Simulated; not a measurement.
# Cu3Ga9, PBE: a self-consistent calculation at fixed positions

Program: an electronic-structure code (development build), plane waves with its own PAW datasets. The cell is a slab in vacuum. It was generated, and needn't be a real material.

## Input

Lengths are in Å, energies in eV and positions fractional. Keys for the starting density, mixing and convergence are left out.

```yaml
crystal:
  lattice:
    - [3.946996, 0.0, 0.0]
    - [-0.008195, -4.122074, 0.0]
    - [0.0, 0.0, 26.86183751]
  atoms:
    - { symbol: Cu, position: [0.033212, 0.037171, 0.31643405] }
    - { symbol: Cu, position: [0.073495, 0.989826, 0.46869975] }
    - { symbol: Cu, position: [0.013184, 0.979598, 0.59361415] }
    - { symbol: Ga, position: [0.492992, 0.46313, 0.32525549] }
    - { symbol: Ga, position: [0.48462, 0.474857, 0.4729085] }
    - { symbol: Ga, position: [0.524761, 0.532808, 0.61324872] }
    - { symbol: Ga, position: [0.452076, 0.988089, 0.39666722] }
    - { symbol: Ga, position: [0.451351, 0.068264, 0.54886149] }
    - { symbol: Ga, position: [0.508995, 0.999524, 0.68356595] }
    - { symbol: Ga, position: [0.927973, 0.583646, 0.38803457] }
    - { symbol: Ga, position: [0.036334, 0.562923, 0.53751939] }
    - { symbol: Ga, position: [0.984566, 0.532648, 0.67808242] }
kpoints:
  mp_grid: { grid: [5, 5, 1], shift: [0.5, 0.0, 0.0] }
magnetization:
  spin_polarized: false
scf:
  occupations: { method: fermi_dirac }
  lower_state_search: "off"
hamiltonian:
  pseudopotentials: { kind: paw }
  xc: pbe
efield:
  axis: 3
  dipole_correction: true
  amplitude: -0.257
basis:
  ecutwfc: 420
```

## Result

- Free energy: -53919.1543 eV per cell, -4493.2629 eV per atom (its zero depends on the PAW datasets)
- Energy extrapolated to zero smearing: -53919.0655 eV per cell
- Valence electrons: 174
- k-points at the start of the run: 13
- Spin: not polarised

Electrons near each atom are the smooth valence density's integral over a sphere (radii in Å: Cu 1.40, Ga 1.40). The spheres may overlap, only waves up to 11 Å⁻¹ are summed, and the values aren't ionic charges.

| Atom | Electrons |
|---|---|
| Cu 1 | 18.22 |
| Cu 2 | 18.53 |
| Cu 3 | 18.83 |
| Ga 4 | 11.91 |
| Ga 5 | 12.07 |
| Ga 6 | 12.12 |
| Ga 7 | 12.08 |
| Ga 8 | 12.43 |
| Ga 9 | 11.81 |
| Ga 10 | 12.06 |
| Ga 11 | 12.25 |
| Ga 12 | 11.89 |

Long-wave Fourier components of the smooth valence density, as its integral over the cell times exp(-iG·r), in electrons:

| h k l | d, Å | Re | Im |
|---|---|---|---|
| 0 0 1 | 26.862 | -126 | -1.52 |
| 0 0 2 | 13.431 | 29.1 | -1.97 |
| 0 0 3 | 8.954 | 31.5 | 9.04 |
| 0 0 4 | 6.715 | -22.0 | -12.5 |
| 0 0 5 | 5.372 | -14.2 | 6.98 |
| 0 0 6 | 4.477 | 19.9 | 4.87 |
| 0 1 0 | 4.122 | 18.9 | 5.34 |
| 0 1 1 | 4.074 | -20.0 | -9.53 |
| 0 1 -1 | 4.074 | -8.16 | -1.42 |
| 1 0 0 | 3.947 | 15.1 | -14.2 |
| 0 1 2 | 3.941 | 9.12 | 6.00 |
| 0 1 -2 | 3.941 | 1.13 | 2.39 |
| 1 0 1 | 3.905 | -15.5 | 8.16 |
| 1 0 -1 | 3.905 | -7.09 | 17.9 |

This state isn't known to be the ground state.
